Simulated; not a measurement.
# RuBa2Pt, PBE: a self-consistent calculation at fixed positions

Program: an electronic-structure code (development build), plane waves with its own PAW datasets. The cell is a known structure type with other elements put in, then strained and with its atoms displaced. It was generated, and needn't be a real material.

## Input

Lengths are in Å, energies in eV and positions fractional. Keys for the starting density, mixing and convergence are left out.

```yaml
crystal:
  lattice:
    - [4.285017, 9.8e-05, -0.02683]
    - [-2.142424, 3.788792, 0.00487]
    - [-0.04558, -2.542633, 6.955565]
  atoms:
    - { symbol: Ru, position: [0.508315, 0.000374, 0.500303] }
    - { symbol: Ba, position: [0.242008, 0.482889, 0.722539] }
    - { symbol: Ba, position: [0.771724, 0.527059, 0.285707] }
    - { symbol: Pt, position: [0.003356, 0.00501, 0.991992] }
kpoints:
  mp_grid: { grid: [5, 5, 3], shift: [0.0, 0.0, 0.0] }
magnetization:
  spin_polarized: false
scf:
  occupations: { method: fermi_dirac }
  lower_state_search: "off"
hamiltonian:
  pseudopotentials: { kind: paw }
  xc: pbe
basis:
  ecutwfc: 420
```

## Result

- Free energy: -30298.8379 eV per cell, -7574.7095 eV per atom (its zero depends on the PAW datasets)
- Energy extrapolated to zero smearing: -30298.7524 eV per cell
- Valence electrons: 54
- k-points at the start of the run: 38
- Spin: not polarised

Electrons near each atom are the smooth valence density's integral over a sphere (radii in Å: Ru 1.40, Ba 1.40, Pt 1.40). The spheres may overlap, only waves up to 11 Å⁻¹ are summed, and the values aren't ionic charges.

| Atom | Electrons |
|---|---|
| Ru 1 | 15.19 |
| Ba 2 | 7.52 |
| Ba 3 | 7.51 |
| Pt 4 | 16.89 |

Long-wave Fourier components of the smooth valence density, as its integral over the cell times exp(-iG·r), in electrons:

| h k l | d, Å | Re | Im |
|---|---|---|---|
| 0 0 1 | 6.949 | -1.28 | 0.94 |
| 0 1 -1 | 3.731 | 1.97 | -1.06 |
| 1 -1 0 | 3.677 | 1.86 | 0.71 |
| 1 0 0 | 3.663 | 2.30 | 0.28 |
| 0 1 0 | 3.556 | 14.8 | -0.14 |
| 1 0 -1 | 3.527 | 14.7 | -1.30 |
| 1 -1 1 | 3.502 | 14.7 | 0.51 |
| 0 0 2 | 3.475 | 15.3 | 1.62 |
| 0 1 -2 | 3.071 | 27.9 | -1.32 |
| 1 -1 -1 | 3.046 | 27.8 | -0.84 |
| 1 0 1 | 3.014 | 27.3 | -0.66 |
| 1 0 -2 | 2.799 | 2.73 | -0.78 |
| 0 1 1 | 2.798 | 2.98 | 0.12 |
| 1 -1 2 | 2.768 | 2.94 | 1.48 |

This state isn't known to be the ground state.
